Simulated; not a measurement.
# CeN, r2SCAN +U with spin-orbit coupling: a self-consistent calculation at fixed positions

Program: an electronic-structure code (development build), plane waves with its own PAW datasets. The cell is a known structure type with other elements put in, at an estimated volume, with no exact symmetry. It was generated, and needn't be a real material.

## Input

Lengths are in Å, energies in eV and positions fractional. Keys for the starting density, mixing and convergence are left out.

```yaml
crystal:
  lattice:
    - [0.0, 2.4906231, 2.4906231]
    - [2.4906231, 0.0, 2.4906231]
    - [2.4906231, 2.4906231, 0.0]
  atoms:
    - { symbol: Ce, position: [0.018062939, 0.989441138, 1.6485e-05] }
    - { symbol: "N", position: [0.532971407, 0.476488186, 0.480210562] }
kpoints:
  mp_grid: { grid: [6, 6, 6], shift: [0.0, 0.0, 0.0] }
magnetization:
  noncollinear: true
  spin_orbit: true
scf:
  occupations: { method: fermi_dirac, width: 0.0238 }
hamiltonian:
  pseudopotentials: { kind: paw_fr }
  xc: r2scan
  hubbard:
    projectors: all-electron-ortho-atomic
    sites: [{ species: Ce, l: f, u: 4.19, j: 0.48 }]
basis:
  ecutwfc: 500
```

## Result

- Free energy: -6961.7649 eV per cell, -3480.8825 eV per atom (its zero depends on the PAW datasets)
- Energy extrapolated to zero smearing: -6961.7634 eV per cell
- Valence electrons: 17
- k-points at the start of the run: 112
- Spin: spinor wavefunctions, with every site's spin moment under 0.01 μB

Electrons near each atom are the smooth valence density's integral over a sphere (radii in Å: Ce 1.40, N 1.02). The spheres may overlap, only waves up to 11 Å⁻¹ are summed, and the values aren't ionic charges.

| Atom | Electrons |
|---|---|
| Ce 1 | 9.41 |
| N 2 | 4.89 |

Eigenvalues of the Hubbard occupation matrices (spin and orbital together):

- Ce 1 4f: 0.02 0.02 0.02 0.02 0.02 0.02 0.06 0.06 0.07 0.07 0.07 0.07 0.10 0.10

Long-wave Fourier components of the smooth valence density, as the integral over the cell of the density times exp(-iG·r), in electrons:

| h k l | d, Å | Re | Im |
|---|---|---|---|
| 0 0 1 | 2.876 | 0.79 | -0.42 |
| 0 1 0 | 2.876 | 0.79 | -0.22 |
| 1 0 0 | 2.876 | 0.80 | 0.23 |
| 1 1 1 | 2.876 | 0.76 | -0.42 |
| 0 1 1 | 2.491 | 5.81 | 0.99 |
| 1 0 1 | 2.491 | 5.90 | -0.58 |
| 1 1 0 | 2.491 | 5.91 | -0.32 |
| 1 1 2 | 1.761 | 2.07 | 0.27 |
| 1 -1 0 | 1.761 | 1.99 | -0.64 |
| 1 2 1 | 1.761 | 2.07 | 0.34 |
| 2 1 1 | 1.761 | 2.08 | -0.31 |
| 0 1 -1 | 1.761 | 2.10 | 0.07 |
| 1 0 -1 | 1.761 | 2.01 | -0.57 |
| 0 2 1 | 1.502 | -1.16 | -0.45 |

A later search on this cell and these settings reached a state 250 meV per atom lower, so the state above isn't the ground state. An open f shell has many self-consistent states, and a run often ends in a higher one.
